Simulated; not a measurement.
# GeI2, r2SCAN: a self-consistent calculation at fixed positions

Program: an electronic-structure code (development build), plane waves with its own PAW datasets. The cell is a slab in vacuum. It was generated, and needn't be a real material.

## Input

Lengths are in Å, energies in eV and positions fractional. Keys for the starting density, mixing and convergence are left out.

```yaml
crystal:
  lattice:
    - [7.181224, 0.0, 0.0]
    - [3.510204, 7.008427, 0.0]
    - [0.0, 0.0, 14.782801]
  atoms:
    - { symbol: Ge, position: [0.195559, 0.074491, 0.091192] }
    - { symbol: I, position: [0.480365, 0.285501, 0.041997] }
    - { symbol: I, position: [0.674869, 0.848489, 0.128435] }
kpoints:
  mp_grid: { grid: [3, 3, 1], shift: [0.0, 0.5, 0.0] }
magnetization:
  spin_polarized: false
scf:
  occupations: { method: fermi_dirac }
  lower_state_search: "off"
hamiltonian:
  pseudopotentials: { kind: paw }
  xc: r2scan
basis:
  ecutwfc: 500
```

## Result

- Free energy: -19356.3285 eV per cell, -6452.1095 eV per atom (its zero depends on the PAW datasets)
- Energy extrapolated to zero smearing: -19356.2460 eV per cell
- Valence electrons: 48
- k-points at the start of the run: 5
- Spin: not polarised

Electrons near each atom are the smooth valence density's integral over a sphere (radii in Å: Ge 1.40, I 1.40). The spheres may overlap, only waves up to 11 Å⁻¹ are summed, and the values aren't ionic charges.

| Atom | Electrons |
|---|---|
| Ge 1 | 12.15 |
| I 2 | 14.98 |
| I 3 | 15.00 |

Long-wave Fourier components of the smooth valence density, as its integral over the cell times exp(-iG·r), in electrons:

| h k l | d, Å | Re | Im |
|---|---|---|---|
| 0 0 1 | 14.783 | 38.9 | -23.7 |
| 0 0 2 | 7.391 | 17.9 | -34.7 |
| 0 1 0 | 7.008 | 16.6 | -8.09 |
| 1 0 0 | 6.421 | -17.7 | -0.10 |
| 1 1 0 | 6.361 | -15.0 | 4.94 |
| 0 1 1 | 6.333 | 14.0 | -21.6 |
| 0 1 -1 | 6.333 | 9.98 | 1.01 |
| 1 0 1 | 5.889 | -12.5 | 4.15 |
| 1 0 -1 | 5.889 | -18.1 | -8.84 |
| 1 1 1 | 5.843 | -11.1 | 16.4 |
| 1 1 -1 | 5.843 | -8.76 | -5.42 |
| 0 1 2 | 5.086 | 0.96 | -30.4 |
| 0 1 -2 | 5.086 | 1.62 | 1.62 |
| 0 0 3 | 4.928 | -2.38 | -30.3 |

This state isn't known to be the ground state.
